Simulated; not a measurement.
# C6Zr6B2, r2SCAN: a self-consistent calculation at fixed positions

Program: an electronic-structure code (development build), plane waves with its own PAW datasets. The cell is disordered. It was generated, and needn't be a real material.

## Input

Lengths are in Å, energies in eV and positions fractional. Keys for the starting density, mixing and convergence are left out.

```yaml
crystal:
  lattice:
    - [5.795027, -1.0743, 0.316145]
    - [1.106364, 5.79187, 0.823054]
    - [1.64845, -2.534944, 4.512539]
  atoms:
    - { symbol: C, position: [0.6862, 0.731681, 0.952747] }
    - { symbol: C, position: [0.712541, 0.80123, 0.256146] }
    - { symbol: Zr, position: [0.500653, 0.949409, 0.802581] }
    - { symbol: Zr, position: [0.572869, 0.48298, 0.377119] }
    - { symbol: Zr, position: [0.08927, 0.626612, 0.828862] }
    - { symbol: Zr, position: [0.036237, 0.211537, 0.970913] }
    - { symbol: C, position: [0.926073, 0.604374, 0.49573] }
    - { symbol: C, position: [0.477854, 0.554872, 0.04906] }
    - { symbol: C, position: [0.898483, 0.887006, 0.728638] }
    - { symbol: C, position: [0.181068, 0.51143, 0.182368] }
    - { symbol: B, position: [0.690249, 0.024354, 0.098252] }
    - { symbol: B, position: [0.099805, 0.945833, 0.163738] }
    - { symbol: Zr, position: [0.79324, 0.302626, 0.659844] }
    - { symbol: Zr, position: [0.295327, 0.887881, 0.417697] }
kpoints:
  mp_grid: { grid: [4, 3, 4], shift: [0.0, 0.5, 0.0] }
magnetization:
  spin_polarized: false
scf:
  occupations: { method: gaussian, width: 0.2259 }
  lower_state_search: "off"
hamiltonian:
  pseudopotentials: { kind: paw }
  xc: r2scan
total_charge: -2
basis:
  ecutwfc: 500
```

## Result

- Free energy: -26947.4933 eV per cell, -1924.8210 eV per atom (its zero depends on the PAW datasets)
- Energy extrapolated to zero smearing: -26947.4021 eV per cell
- Valence electrons: 104
- k-points at the start of the run: 26
- Spin: not polarised

Electrons near each atom are the smooth valence density's integral over a sphere (radii in Å: C 1.06, Zr 1.40, B 1.15). The spheres may overlap, only waves up to 11 Å⁻¹ are summed, and the values aren't ionic charges.

| Atom | Electrons |
|---|---|
| C 1 | 4.38 |
| C 2 | 4.07 |
| Zr 3 | 10.82 |
| Zr 4 | 10.72 |
| Zr 5 | 10.88 |
| Zr 6 | 10.95 |
| C 7 | 3.99 |
| C 8 | 4.16 |
| C 9 | 4.21 |
| C 10 | 4.02 |
| B 11 | 3.42 |
| B 12 | 3.06 |
| Zr 13 | 10.62 |
| Zr 14 | 10.88 |

Long-wave Fourier components of the smooth valence density, as its integral over the cell times exp(-iG·r), in electrons:

| h k l | d, Å | Re | Im |
|---|---|---|---|
| 0 1 0 | 5.643 | -1.99 | 9.39 |
| 1 0 0 | 5.272 | 2.05 | 4.15 |
| 1 0 1 | 4.688 | 2.78 | 6.17 |
| 0 0 1 | 4.655 | 3.71 | 8.24 |
| 0 1 -1 | 4.332 | 0.59 | -7.56 |
| 1 1 0 | 4.188 | 3.90 | -12.0 |
| 1 -1 1 | 3.984 | 4.74 | 0.24 |
| 1 -1 0 | 3.587 | -10.0 | 1.89 |
| 1 1 1 | 3.318 | -12.8 | -2.46 |
| 0 1 1 | 3.134 | 5.40 | 2.28 |
| 1 1 -1 | 2.942 | -5.24 | 9.74 |
| 2 0 1 | 2.926 | 5.80 | -3.71 |
| 1 0 -1 | 2.902 | 10.0 | -9.47 |
| 0 2 -1 | 2.849 | -6.05 | -4.38 |

This state isn't known to be the ground state.
